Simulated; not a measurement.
# Bi4Th2, HSE06: a self-consistent calculation at fixed positions

Program: an electronic-structure code (development build), plane waves with its own PAW datasets. The cell matches entry 9008341 of the Crystallography Open Database, at 0.979 times its volume per atom.

## Input

Lengths are in Å, energies in eV and positions fractional. Keys for the starting density, mixing and convergence are left out.

```yaml
crystal:
  lattice:
    - [4.46050783, 0.0, 0.0]
    - [0.0, 4.46050783, 0.0]
    - [0.0, 0.0, 9.2328143]
  atoms:
    - { symbol: Bi, position: [0.0, 0.0, 0.0] }
    - { symbol: Bi, position: [0.5, 0.5, 0.0] }
    - { symbol: Bi, position: [0.5, 0.0, 0.63] }
    - { symbol: Bi, position: [0.0, 0.5, 0.37] }
    - { symbol: Th, position: [0.5, 0.0, 0.28] }
    - { symbol: Th, position: [0.0, 0.5, 0.72] }
kpoints:
  mp_grid: { grid: [3, 3, 1], shift: [0, 0, 0] }
magnetization:
  spin_polarized: false
scf:
  occupations: { method: fermi_dirac }
hamiltonian:
  pseudopotentials: { kind: paw }
  xc: hse06
basis:
  ecutwfc: 420
```

## Result

The hybrid ran on the mesh above. Its free energy and density were then corrected to a 4×4×2 mesh, by adding the change that a PBE run showed between the two meshes.

- Free energy: -76077.1706 eV per cell, -12679.5284 eV per atom (its zero depends on the PAW datasets)
- Valence electrons: 84
- k-points at the start of the run: 3
- Spin: not polarised

Electrons near each atom are the smooth valence density's integral over a sphere (radii in Å: Bi 1.40, Th 1.40). The spheres may overlap, only waves up to 11 Å⁻¹ are summed, and the values aren't ionic charges.

| Atom | Electrons |
|---|---|
| Bi 1 | 12.94 |
| Bi 2 | 12.94 |
| Bi 3 | 13.05 |
| Bi 4 | 13.05 |
| Th 5 | 8.44 |
| Th 6 | 8.44 |

Long-wave Fourier components of the smooth valence density, as its integral over the cell times exp(-iG·r), in electrons:

| h k l | d, Å | Re | Im |
|---|---|---|---|
| 0 0 1 | 9.233 | 4.74 | 0.00 |
| 0 0 2 | 4.616 | 7.72 | 0.00 |
| 0 1 1 | 4.016 | 0.00 | 3.26 |
| 0 1 -1 | 4.016 | 0.00 | -3.26 |
| 1 0 1 | 4.016 | 0.00 | -3.26 |
| 1 0 -1 | 4.016 | 0.00 | 3.26 |
| 0 1 2 | 3.208 | 0.00 | -13.9 |
| 0 1 -2 | 3.208 | 0.00 | 13.9 |
| 1 0 2 | 3.208 | 0.00 | 13.9 |
| 1 0 -2 | 3.208 | 0.00 | -13.9 |
| 1 1 0 | 3.154 | -8.17 | 0.00 |
| 1 -1 0 | 3.154 | -8.17 | 0.00 |
| 0 0 3 | 3.078 | 32.7 | 0.00 |
| 1 1 1 | 2.985 | 27.9 | 0.00 |

This state isn't known to be the ground state.
